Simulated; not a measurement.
# Na2O2Au, a composed functional: a self-consistent calculation at fixed positions

Program: an electronic-structure code (development build), plane waves with its own PAW datasets. The cell is a known structure type with other elements put in, then strained and with its atoms displaced. It was generated, and needn't be a real material.

## Input

Lengths are in Å, energies in eV and positions fractional. Keys for the starting density, mixing and convergence are left out.

```yaml
crystal:
  lattice:
    - [-0.001177, 3.195996, 0.002752]
    - [4.704681, -0.001731, 0.006845]
    - [2.344595, 1.592903, -4.908475]
  atoms:
    - { symbol: Na, position: [0.312777, 0.31967, 0.349811] }
    - { symbol: Na, position: [0.664147, 0.67089, 0.645054] }
    - { symbol: O, position: [0.401942, 0.872578, 0.284197] }
    - { symbol: O, position: [0.665415, 0.11936, 0.708336] }
    - { symbol: Au, position: [0.011677, 0.993707, 0.011081] }
kpoints:
  mp_grid: { grid: [4, 3, 2], shift: [0, 0, 0] }
magnetization:
  spin_polarized: false
scf:
  occupations: { method: fermi_dirac }
hamiltonian:
  pseudopotentials: { kind: paw }
  xc: { preset: r2scan0, exx: 0.355 }
basis:
  ecutwfc: 500
```

## Result

The hybrid ran on the mesh above. Its free energy and density were then corrected to a 6×4×4 mesh, by adding the change that an r2SCAN run showed between the two meshes.

- Free energy: -17269.9175 eV per cell, -3453.9835 eV per atom (its zero depends on the PAW datasets)
- Valence electrons: 49
- k-points at the start of the run: 14
- Spin: not polarised

Electrons near each atom are the smooth valence density's integral over a sphere (radii in Å: Na 1.40, O 0.95, Au 1.40). The spheres may overlap, only waves up to 11 Å⁻¹ are summed, and the values aren't ionic charges.

| Atom | Electrons |
|---|---|
| Na 1 | 8.39 |
| Na 2 | 8.40 |
| O 3 | 5.68 |
| O 4 | 5.63 |
| Au 5 | 18.00 |

Long-wave Fourier components of the smooth valence density, as its integral over the cell times exp(-iG·r), in electrons:

| h k l | d, Å | Re | Im |
|---|---|---|---|
| 0 0 1 | 4.913 | 3.47 | -1.27 |
| 0 1 0 | 4.248 | 15.7 | 0.55 |
| 0 1 1 | 4.239 | 13.5 | -0.45 |
| 1 0 0 | 3.041 | -0.29 | 0.00 |
| 1 0 1 | 3.038 | 0.77 | -1.29 |
| 0 1 -1 | 2.692 | 15.9 | 1.30 |
| 0 1 2 | 2.684 | 15.0 | -0.85 |
| 1 -1 0 | 2.645 | 14.9 | 1.31 |
| 1 1 1 | 2.643 | 14.9 | 1.73 |
| 0 0 2 | 2.457 | -0.70 | -1.76 |
| 0 2 1 | 2.352 | 27.6 | 1.49 |
| 1 1 0 | 2.330 | 2.24 | -1.09 |
| 1 -1 1 | 2.329 | 3.07 | -2.35 |
| 1 -1 -1 | 2.329 | 3.93 | -1.14 |

This state isn't known to be the ground state.
